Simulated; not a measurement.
# CH4, PBE: a self-consistent calculation at fixed positions

Program: an electronic-structure code (development build), plane waves with its own PAW datasets. The system is an isolated atom, molecule or cluster in a periodic box.

## Input

Lengths are in Å, energies in eV and positions fractional. Keys for the starting density, mixing and convergence are left out.

```yaml
crystal:
  lattice:
    - [10.780882, 0.0, 0.0]
    - [0.0, 10.74945, 0.0]
    - [0.0, 0.0, 10.84136]
  atoms:
    - { symbol: C, position: [0.482688923, 0.51957018, 0.495320233] }
    - { symbol: H, position: [0.567033107, 0.495667395, 0.458535129] }
    - { symbol: H, position: [0.435421323, 0.434232902, 0.519333308] }
    - { symbol: H, position: [0.495440798, 0.555367829, 0.569448385] }
    - { symbol: H, position: [0.432966893, 0.565767098, 0.430551615] }
kpoints:
  mp_grid: { grid: [1, 1, 1], shift: [0.0, 0.0, 0.0] }
magnetization:
  spin_polarized: false
scf:
  occupations: { method: fermi_dirac }
  lower_state_search: "off"
hamiltonian:
  pseudopotentials: { kind: paw }
  xc: pbe
basis:
  ecutwfc: 420
```

## Result

- Free energy: -314.5244 eV per cell, -62.9049 eV per atom (its zero depends on the PAW datasets)
- Energy extrapolated to zero smearing: -314.5244 eV per cell
- Valence electrons: 8
- k-points at the start of the run: 1
- Spin: not polarised

Electrons near each atom are the smooth valence density's integral over a sphere (radii in Å: C 1.06, H 0.66). The spheres may overlap, only waves up to 11 Å⁻¹ are summed, and the values aren't ionic charges.

| Atom | Electrons |
|---|---|
| C 1 | 4.99 |
| H 2 | 0.96 |
| H 3 | 0.88 |
| H 4 | 1.16 |
| H 5 | 0.97 |

Long-wave Fourier components of the smooth valence density, as its integral over the cell times exp(-iG·r), in electrons:

| h k l | d, Å | Re | Im |
|---|---|---|---|
| 0 0 1 | 10.841 | -7.51 | -0.25 |
| 1 0 0 | 10.781 | -7.45 | -0.83 |
| 0 1 0 | 10.749 | -7.46 | 0.78 |
| 1 0 1 | 7.644 | 6.98 | 0.97 |
| 1 0 -1 | 7.644 | 7.01 | 0.58 |
| 0 1 1 | 7.633 | 7.07 | -0.46 |
| 0 1 -1 | 7.633 | 6.94 | -0.93 |
| 1 1 0 | 7.612 | 7.02 | -0.01 |
| 1 -1 0 | 7.612 | 6.88 | 1.48 |
| 1 1 1 | 6.230 | -6.64 | -0.28 |
| 1 1 -1 | 6.230 | -6.55 | 0.24 |
| 1 -1 1 | 6.230 | -6.42 | -1.48 |
| 1 -1 -1 | 6.230 | -6.53 | -1.23 |
| 0 0 2 | 5.421 | 6.21 | 0.43 |

This state isn't known to be the ground state.
